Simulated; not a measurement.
# Co4H12O12, r2SCAN +U: a self-consistent calculation at fixed positions

Program: an electronic-structure code (development build), plane waves with its own PAW datasets. The cell is a slab in vacuum. It was generated, and needn't be a real material.

## Input

Lengths are in Å, energies in eV and positions fractional. Keys for the starting density, mixing and convergence are left out.

```yaml
crystal:
  lattice:
    - [5.695427, 0.0, 0.0]
    - [0.005694, 3.327097, 0.0]
    - [0.0, 0.0, 18.200272]
  atoms:
    - { symbol: Co, position: [0.400996, 0.232277, 0.149321] }
    - { symbol: Co, position: [0.899263, 0.304949, 0.422218] }
    - { symbol: Co, position: [0.899976, 0.784361, 0.239371] }
    - { symbol: Co, position: [0.4052, 0.778471, 0.514317] }
    - { symbol: H, position: [0.90088, 0.288683, 0.137802] }
    - { symbol: H, position: [0.397216, 0.257314, 0.415513] }
    - { symbol: H, position: [0.11399, 0.750637, 0.099803] }
    - { symbol: H, position: [0.624383, 0.795576, 0.372311] }
    - { symbol: H, position: [0.108395, 0.2551, 0.019927] }
    - { symbol: H, position: [0.6233, 0.269861, 0.293816] }
    - { symbol: H, position: [0.38265, 0.75517, 0.253343] }
    - { symbol: H, position: [0.90051, 0.777412, 0.521376] }
    - { symbol: H, position: [0.67228, 0.250647, 0.020907] }
    - { symbol: H, position: [0.19876, 0.2472, 0.299284] }
    - { symbol: H, position: [0.690379, 0.759929, 0.098165] }
    - { symbol: H, position: [0.180071, 0.759692, 0.375701] }
    - { symbol: O, position: [0.008629, 0.256294, 0.162519] }
    - { symbol: O, position: [0.517046, 0.265992, 0.444934] }
    - { symbol: O, position: [0.235683, 0.756663, 0.085942] }
    - { symbol: O, position: [0.751514, 0.800015, 0.3563] }
    - { symbol: O, position: [0.625563, 0.256996, 0.249392] }
    - { symbol: O, position: [0.170535, 0.276378, 0.517765] }
    - { symbol: O, position: [0.270295, 0.785251, 0.222379] }
    - { symbol: O, position: [0.787428, 0.784552, 0.497257] }
    - { symbol: O, position: [0.55453, 0.284615, 0.040338] }
    - { symbol: O, position: [0.048663, 0.251543, 0.307273] }
    - { symbol: O, position: [0.660344, 0.737643, 0.14768] }
    - { symbol: O, position: [0.169052, 0.760647, 0.418805] }
kpoints:
  mp_grid: { grid: [3, 5, 1], shift: [0.0, 0.0, 0.0] }
magnetization:
  spin_polarized: false
scf:
  occupations: { method: cold, width: 0.2894 }
  lower_state_search: "off"
hamiltonian:
  pseudopotentials: { kind: paw }
  xc: r2scan
  hubbard: { projectors: atomic, sites: [{ species: Co, l: d, u_eff: 5.28 }] }
basis:
  ecutwfc: 500
```

## Result

- Free energy: -27492.4612 eV per cell, -981.8736 eV per atom (its zero depends on the PAW datasets)
- Energy extrapolated to zero smearing: -27492.4995 eV per cell
- Valence electrons: 152
- k-points at the start of the run: 8
- Spin: not polarised

Electrons near each atom are the smooth valence density's integral over a sphere (radii in Å: Co 1.39, H 0.66, O 0.95). The spheres may overlap, only waves up to 11 Å⁻¹ are summed, and the values aren't ionic charges.

| Atom | Electrons |
|---|---|
| Co 1 | 16.09 |
| Co 2 | 16.07 |
| Co 3 | 16.11 |
| Co 4 | 16.09 |
| H 5 | 1.77 |
| H 6 | 1.37 |
| H 7 | 1.89 |
| H 8 | 1.71 |
| H 9 | 0.35 |
| H 10 | 1.59 |
| H 11 | 1.40 |
| H 12 | 1.70 |
| H 13 | 1.76 |
| H 14 | 1.37 |
| H 15 | 1.19 |
| H 16 | 1.68 |
| O 17 | 6.02 |
| O 18 | 5.92 |
| O 19 | 5.92 |
| O 20 | 6.01 |
| O 21 | 5.99 |
| O 22 | 5.46 |
| O 23 | 5.95 |
| O 24 | 6.00 |
| O 25 | 5.95 |
| O 26 | 5.92 |
| O 27 | 5.86 |
| O 28 | 6.00 |

Eigenvalues of the Hubbard occupation matrices (for one spin):

- Co 1 3d: 0.32 0.36 0.99 1.00 1.00
- Co 2 3d: 0.33 0.36 0.99 1.00 1.00
- Co 3 3d: 0.33 0.34 1.00 1.00 1.00
- Co 4 3d: 0.19 0.55 0.99 1.00 1.00

Long-wave Fourier components of the smooth valence density, as the integral over the cell of the density times exp(-iG·r), in electrons:

| h k l | d, Å | Re | Im |
|---|---|---|---|
| 0 0 1 | 18.200 | -30.0 | -84.3 |
| 0 0 2 | 9.100 | 10.8 | -10.5 |
| 0 0 3 | 6.067 | -46.0 | -13.5 |
| 1 0 0 | 5.695 | -0.63 | -0.18 |
| 1 0 1 | 5.436 | -3.61 | -13.5 |
| 1 0 -1 | 5.436 | -17.8 | 4.94 |
| 1 0 2 | 4.828 | -34.3 | 11.1 |
| 1 0 -2 | 4.828 | 0.90 | -32.4 |
| 0 0 4 | 4.550 | 16.3 | 20.0 |
| 1 0 3 | 4.152 | 13.8 | 19.0 |
| 1 0 -3 | 4.152 | 15.9 | 10.3 |
| 0 0 5 | 3.640 | -4.11 | -7.20 |
| 1 0 4 | 3.555 | -8.04 | 9.49 |
| 1 0 -4 | 3.555 | 5.59 | -5.19 |

This state isn't known to be the ground state. Spin polarisation was switched off, and a magnetic state may lie much lower.
